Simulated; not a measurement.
# F2AgCr, a composed functional: a self-consistent calculation at fixed positions

Program: an electronic-structure code (development build), plane waves with its own PAW datasets. The cell is a known structure type with other elements put in, then strained and with its atoms displaced. It was generated, and needn't be a real material.

## Input

Lengths are in Å, energies in eV and positions fractional. Keys for the starting density, mixing and convergence are left out.

```yaml
crystal:
  lattice:
    - [1.519225, 2.677711, -0.010028]
    - [-1.487167, 2.659202, -0.022171]
    - [0.014389, -1.817356, 6.268197]
  atoms:
    - { symbol: F, position: [0.111966, 0.148811, 0.358342], spin: 0.0 }
    - { symbol: F, position: [0.938231, 0.866857, 0.647135], spin: 0.0 }
    - { symbol: Ag, position: [0.03238, 0.948075, 0.96944], spin: 0.0 }
    - { symbol: Cr, position: [0.474075, 0.493514, 0.494493], spin: 3.0 }
kpoints:
  mp_grid: { grid: [7, 7, 3], shift: [0, 0, 0] }
magnetization:
  spin_polarized: true
scf:
  occupations: { method: fermi_dirac, width: 0.0199 }
hamiltonian:
  pseudopotentials: { kind: paw }
  xc: { exchange: pbe, correlation: pbe, exx: { coeff: 0.117 } }
basis:
  ecutwfc: 420
```

## Result

- Free energy: -12583.7530 eV per cell, -3145.9382 eV per atom (its zero depends on the PAW datasets)
- Energy extrapolated to zero smearing: -12583.7529 eV per cell
- Valence electrons: 47
- k-points at the start of the run: 74
- Spin: collinear
- Total spin moment of the cell: about 3.9 μB

Electrons near each atom are the smooth valence density's integral over a sphere (radii in Å: F 0.96, Ag 1.40, Cr 1.40). The spheres may overlap, only waves up to 11 Å⁻¹ are summed, and the values aren't ionic charges. The spin moments are the program's own, from other spheres that don't overlap.

| Atom | Electrons | Spin moment, μB |
|---|---|---|
| F 1 | 6.86 | 0.07 |
| F 2 | 6.90 | 0.06 |
| Ag 3 | 18.13 | 0.00 |
| Cr 4 | 14.27 | 2.88 |

Long-wave Fourier components of the smooth valence density, as its integral over the cell times exp(-iG·r), in electrons:

| h k l | d, Å | Re | Im |
|---|---|---|---|
| 0 0 1 | 6.257 | -3.68 | 2.95 |
| 0 0 2 | 3.128 | 19.1 | 5.64 |
| 1 1 -1 | 2.646 | 9.77 | -3.58 |
| 1 0 0 | 2.608 | 11.1 | -5.05 |
| 0 1 0 | 2.576 | 8.37 | 2.93 |
| 1 1 0 | 2.558 | 20.6 | 2.78 |
| 1 0 -1 | 2.534 | 17.4 | -2.97 |
| 0 1 -1 | 2.519 | 21.3 | 1.46 |
| 1 1 -2 | 2.332 | 8.50 | 0.06 |
| 1 0 1 | 2.297 | 9.09 | 2.90 |
| 0 1 1 | 2.265 | 7.19 | 6.04 |
| 1 1 1 | 2.162 | -5.61 | 2.82 |
| 1 0 -2 | 2.155 | -5.75 | -5.07 |
| 0 1 -2 | 2.154 | -5.80 | -0.22 |

This state isn't known to be the ground state.
